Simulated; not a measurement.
# Cs2Cu2Hf2S6, r2SCAN with spin-orbit coupling: a self-consistent calculation at fixed positions

Program: an electronic-structure code (development build), plane waves with its own PAW datasets. The cell is a known structure type with other elements put in, then strained and with its atoms displaced. It was generated, and needn't be a real material.

## Input

Lengths are in Å, energies in eV and positions fractional. Keys for the starting density, mixing and convergence are left out.

```yaml
crystal:
  lattice:
    - [3.85728, -0.004236, 0.010091]
    - [1.936623, -7.31712, 0.039183]
    - [-0.026513, 0.04759, -9.918617]
  atoms:
    - { symbol: Cs, position: [0.692326, 0.519489, 0.733715] }
    - { symbol: Cs, position: [0.281369, 0.458432, 0.244149] }
    - { symbol: Cu, position: [0.372246, 0.084209, 0.753879] }
    - { symbol: Cu, position: [0.51181, 0.973747, 0.255064] }
    - { symbol: Hf, position: [0.002373, 0.033214, 0.001886] }
    - { symbol: Hf, position: [0.976794, 0.000299, 0.499035] }
    - { symbol: S, position: [0.029238, 0.869072, 0.756532] }
    - { symbol: S, position: [0.983661, 0.1239, 0.240098] }
    - { symbol: S, position: [0.398665, 0.23996, 0.931081] }
    - { symbol: S, position: [0.679166, 0.766888, 0.448633] }
    - { symbol: S, position: [0.628838, 0.762063, 0.056344] }
    - { symbol: S, position: [0.431972, 0.178575, 0.543225] }
kpoints:
  mp_grid: { grid: [5, 3, 2], shift: [0.5, 0.5, 0.0] }
magnetization:
  noncollinear: true
  spin_orbit: true
scf:
  occupations: { method: fermi_dirac }
hamiltonian:
  pseudopotentials: { kind: paw_fr }
  xc: r2scan
basis:
  ecutwfc: 500
```

## Result

- Free energy: -61468.7593 eV per cell, -5122.3966 eV per atom (its zero depends on the PAW datasets)
- Energy extrapolated to zero smearing: -61468.7591 eV per cell
- Valence electrons: 144
- k-points at the start of the run: 16
- Spin: spinor wavefunctions, with every site's spin moment under 0.01 μB

Electrons near each atom are the smooth valence density's integral over a sphere (radii in Å: Cs 1.40, Cu 1.40, Hf 1.40, S 1.32). The spheres may overlap, only waves up to 11 Å⁻¹ are summed, and the values aren't ionic charges.

| Atom | Electrons |
|---|---|
| Cs 1 | 6.73 |
| Cs 2 | 6.73 |
| Cu 3 | 18.92 |
| Cu 4 | 18.88 |
| Hf 5 | 23.79 |
| Hf 6 | 24.12 |
| S 7 | 5.41 |
| S 8 | 5.73 |
| S 9 | 5.59 |
| S 10 | 5.45 |
| S 11 | 5.29 |
| S 12 | 5.73 |

Long-wave Fourier components of the smooth valence density, as its integral over the cell times exp(-iG·r), in electrons:

| h k l | d, Å | Re | Im |
|---|---|---|---|
| 0 0 1 | 9.918 | -0.41 | -0.35 |
| 0 1 0 | 7.315 | 77.2 | -11.2 |
| 0 1 -1 | 5.914 | -10.5 | -3.00 |
| 0 1 1 | 5.861 | 6.82 | -7.76 |
| 0 0 2 | 4.959 | 3.07 | 0.74 |
| 0 1 -2 | 4.123 | 15.4 | 0.42 |
| 0 1 2 | 4.087 | 17.1 | 4.42 |
| 1 1 0 | 3.732 | 2.41 | -5.59 |
| 1 0 0 | 3.728 | 6.50 | -5.88 |
| 0 2 0 | 3.657 | 54.3 | -17.4 |
| 1 1 -1 | 3.501 | -2.55 | -9.04 |
| 1 0 -1 | 3.493 | -8.20 | -8.02 |
| 1 0 1 | 3.486 | 9.32 | -2.00 |
| 1 1 1 | 3.484 | 4.72 | -5.47 |

This state isn't known to be the ground state.
